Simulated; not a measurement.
# Cr2Fe2O6, PBE: a self-consistent calculation at fixed positions

Program: an electronic-structure code (development build), plane waves with its own PAW datasets. The cell is a slab in vacuum. It was generated, and needn't be a real material.

## Input

Lengths are in Å, energies in eV and positions fractional. Keys for the starting density, mixing and convergence are left out.

```yaml
crystal:
  lattice:
    - [5.260313, 0.0, 0.0]
    - [2.725445, 4.544909, 0.0]
    - [0.0, 0.0, 21.08768501]
  atoms:
    - { symbol: Cr, position: [0.117623, 0.168755, 0.51588176] }
    - { symbol: Cr, position: [0.497, 0.482439, 0.48810102] }
    - { symbol: Fe, position: [0.83183, 0.829191, 0.59692114] }
    - { symbol: Fe, position: [0.821287, 0.850363, 0.40307886] }
    - { symbol: O, position: [0.464399, 0.832426, 0.44365667] }
    - { symbol: O, position: [0.146246, 0.474943, 0.43985066] }
    - { symbol: O, position: [0.852821, 0.186748, 0.44607636] }
    - { symbol: O, position: [0.213832, 0.816372, 0.55079445] }
    - { symbol: O, position: [0.491596, 0.211191, 0.54856061] }
    - { symbol: O, position: [0.802187, 0.475007, 0.55196585] }
kpoints:
  mp_grid: { grid: [4, 4, 1], shift: [0.0, 0.0, 0.0] }
magnetization:
  spin_polarized: false
scf:
  occupations: { method: fermi_dirac }
  lower_state_search: "off"
hamiltonian:
  pseudopotentials: { kind: paw }
  xc: pbe
efield:
  axis: 3
  dipole_correction: true
basis:
  ecutwfc: 420
```

## Result

- Free energy: -19110.9761 eV per cell, -1911.0976 eV per atom (its zero depends on the PAW datasets)
- Energy extrapolated to zero smearing: -19110.6042 eV per cell
- Valence electrons: 96
- k-points at the start of the run: 10
- Spin: not polarised

Electrons near each atom are the smooth valence density's integral over a sphere (radii in Å: Cr 1.40, Fe 1.40, O 0.95). The spheres may overlap, only waves up to 11 Å⁻¹ are summed, and the values aren't ionic charges.

| Atom | Electrons |
|---|---|
| Cr 1 | 14.04 |
| Cr 2 | 13.79 |
| Fe 3 | 14.99 |
| Fe 4 | 15.20 |
| O 5 | 5.49 |
| O 6 | 5.48 |
| O 7 | 5.58 |
| O 8 | 5.59 |
| O 9 | 5.53 |
| O 10 | 5.61 |

Long-wave Fourier components of the smooth valence density, as its integral over the cell times exp(-iG·r), in electrons:

| h k l | d, Å | Re | Im |
|---|---|---|---|
| 0 0 1 | 21.088 | -87.4 | -0.35 |
| 0 0 2 | 10.544 | 64.7 | 0.47 |
| 0 0 3 | 7.029 | -35.4 | -0.19 |
| 0 0 4 | 5.272 | 8.24 | -0.54 |
| 1 1 0 | 4.594 | -2.32 | 9.79 |
| 0 1 0 | 4.545 | 6.20 | 9.31 |
| 1 0 0 | 4.511 | 8.25 | 14.3 |
| 1 1 1 | 4.489 | 1.00 | -6.26 |
| 1 1 -1 | 4.489 | -0.98 | -5.53 |
| 0 1 1 | 4.443 | -3.55 | -5.11 |
| 0 1 -1 | 4.443 | -4.14 | -5.66 |
| 1 0 1 | 4.412 | -5.57 | -9.27 |
| 1 0 -1 | 4.412 | -6.44 | -11.2 |
| 0 0 5 | 4.218 | 9.97 | 1.62 |

This state isn't known to be the ground state.
